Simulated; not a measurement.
# TbRh2Rb, a composed functional: a self-consistent calculation at fixed positions

Program: an electronic-structure code (development build), plane waves with its own PAW datasets. The cell is a known structure type with other elements put in, at an estimated volume. It was generated, and needn't be a real material.

## Input

Lengths are in Å, energies in eV and positions fractional. Keys for the starting density, mixing and convergence are left out.

```yaml
crystal:
  lattice:
    - [1.948694, 3.375233, 0.0]
    - [-1.948694, 3.375233, 0.0]
    - [-1.948694, 1.125074, 7.283405]
  atoms:
    - { symbol: Tb, position: [0.5, 0.0, 0.5] }
    - { symbol: Rh, position: [0.2315, 0.537, 0.6945] }
    - { symbol: Rh, position: [0.7685, 0.463, 0.3055] }
    - { symbol: Rb, position: [0.0, 0.0, 0.0] }
kpoints:
  mp_grid: { grid: [3, 3, 2], shift: [0, 0, 0] }
magnetization:
  spin_polarized: false
scf:
  occupations: { method: fermi_dirac }
hamiltonian:
  pseudopotentials: { kind: paw }
  xc: { exchange: pbesol, correlation: pbesol, exx: { coeff: 0.342 } }
basis:
  ecutwfc: 420
```

## Result

The hybrid ran on the mesh above. Its free energy and density were then corrected to a 5×6×3 mesh, by adding the change that a PBEsol run showed between the two meshes.

- Free energy: -25840.0573 eV per cell, -6460.0143 eV per atom (its zero depends on the PAW datasets)
- Valence electrons: 62
- Spin: not polarised

Electrons near each atom are the smooth valence density's integral over a sphere (radii in Å: Tb 1.40, Rh 1.40, Rb 1.40). The spheres may overlap, only waves up to 11 Å⁻¹ are summed, and the values aren't ionic charges.

| Atom | Electrons |
|---|---|
| Tb 1 | 17.01 |
| Rh 2 | 16.37 |
| Rh 3 | 16.37 |
| Rb 4 | 7.53 |

Long-wave Fourier components of the smooth valence density, as its integral over the cell times exp(-iG·r), in electrons:

| h k l | d, Å | Re | Im |
|---|---|---|---|
| 0 0 1 | 7.283 | -20.3 | 0.00 |
| 0 0 2 | 3.642 | -0.83 | 0.00 |
| 1 0 0 | 3.336 | -4.95 | 0.00 |
| 0 1 1 | 3.336 | -4.94 | 0.00 |
| 1 1 0 | 3.336 | -4.92 | 0.00 |
| 0 1 0 | 3.225 | -5.66 | 0.00 |
| 1 0 -1 | 3.225 | -5.66 | 0.00 |
| 1 1 1 | 3.225 | -5.64 | 0.00 |
| 0 1 2 | 2.871 | 33.6 | 0.00 |
| 1 0 1 | 2.871 | 33.6 | 0.00 |
| 1 1 -1 | 2.871 | 33.6 | 0.00 |
| 0 1 -1 | 2.671 | 3.87 | 0.00 |
| 1 0 -2 | 2.671 | 3.87 | 0.00 |
| 1 1 2 | 2.671 | 3.87 | 0.00 |

A later search on this cell and these settings reached a lower state, so the state above isn't the ground state.
